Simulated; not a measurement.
# F6TiRb2K, a composed functional: a self-consistent calculation at fixed positions

Program: an electronic-structure code (development build), plane waves with its own PAW datasets. The cell is strained, with displaced atoms. It was generated, and needn't be a real material.

## Input

Lengths are in Å, energies in eV and positions fractional. Keys for the starting density, mixing and convergence are left out.

```yaml
crystal:
  lattice:
    - [0.114105, 4.372563, 4.316712]
    - [4.528713, 0.101125, 4.329692]
    - [4.794153, 4.650983, -0.164315]
  atoms:
    - { symbol: F, position: [0.793018, 0.204769, 0.221778] }
    - { symbol: F, position: [0.216656, 0.805053, 0.206568] }
    - { symbol: F, position: [0.230062, 0.777018, 0.770948] }
    - { symbol: F, position: [0.775654, 0.221997, 0.784755] }
    - { symbol: F, position: [0.223874, 0.209782, 0.796329] }
    - { symbol: F, position: [0.780273, 0.794605, 0.204433] }
    - { symbol: Ti, position: [0.996761, 0.998429, 0.985077] }
    - { symbol: Rb, position: [0.236579, 0.258502, 0.250705] }
    - { symbol: Rb, position: [0.762996, 0.735315, 0.74873] }
    - { symbol: K, position: [0.503146, 0.498693, 0.495797] }
kpoints:
  mp_grid: { grid: [4, 4, 4], shift: [0.5, 0.5, 0.0] }
magnetization:
  spin_polarized: false
scf:
  occupations: { method: fermi_dirac }
  lower_state_search: "off"
hamiltonian:
  pseudopotentials: { kind: paw }
  xc: { exchange: { rpbe: 0.89, pbe: 0.11 }, correlation: pbe }
basis:
  ecutwfc: 420
```

## Result

- Free energy: -15466.1411 eV per cell, -1546.6141 eV per atom (its zero depends on the PAW datasets)
- Energy extrapolated to zero smearing: -15466.0131 eV per cell
- Valence electrons: 81
- k-points at the start of the run: 32
- Spin: not polarised

Electrons near each atom are the smooth valence density's integral over a sphere (radii in Å: F 0.96, Ti 1.40, Rb 1.40, K 1.40). The spheres may overlap, only waves up to 11 Å⁻¹ are summed, and the values aren't ionic charges.

| Atom | Electrons |
|---|---|
| F 1 | 6.72 |
| F 2 | 6.73 |
| F 3 | 6.73 |
| F 4 | 6.76 |
| F 5 | 6.75 |
| F 6 | 6.77 |
| Ti 7 | 11.93 |
| Rb 8 | 7.46 |
| Rb 9 | 7.45 |
| K 10 | 7.92 |

Long-wave Fourier components of the smooth valence density, as the integral over the cell of the density times exp(-iG·r), in electrons:

| h k l | d, Å | Re | Im |
|---|---|---|---|
| 0 0 1 | 5.452 | 11.5 | 0.81 |
| 1 1 1 | 5.190 | 9.09 | 0.88 |
| 0 1 0 | 5.048 | 11.4 | -0.16 |
| 1 0 0 | 5.023 | 10.9 | 0.13 |
| 0 1 1 | 4.590 | 17.4 | -1.00 |
| 1 0 1 | 4.447 | 17.5 | -0.41 |
| 1 1 0 | 4.401 | 17.7 | -0.72 |
| 1 1 2 | 3.335 | 12.4 | 1.50 |
| 1 0 -1 | 3.227 | 12.5 | 0.28 |
| 0 1 -1 | 3.189 | 13.6 | 1.05 |
| 1 2 1 | 3.129 | 11.9 | -0.09 |
| 2 1 1 | 3.071 | 11.2 | 1.06 |
| 1 -1 0 | 3.070 | 12.0 | 0.01 |
| 0 1 2 | 2.852 | 2.95 | 0.40 |

This state isn't known to be the ground state.
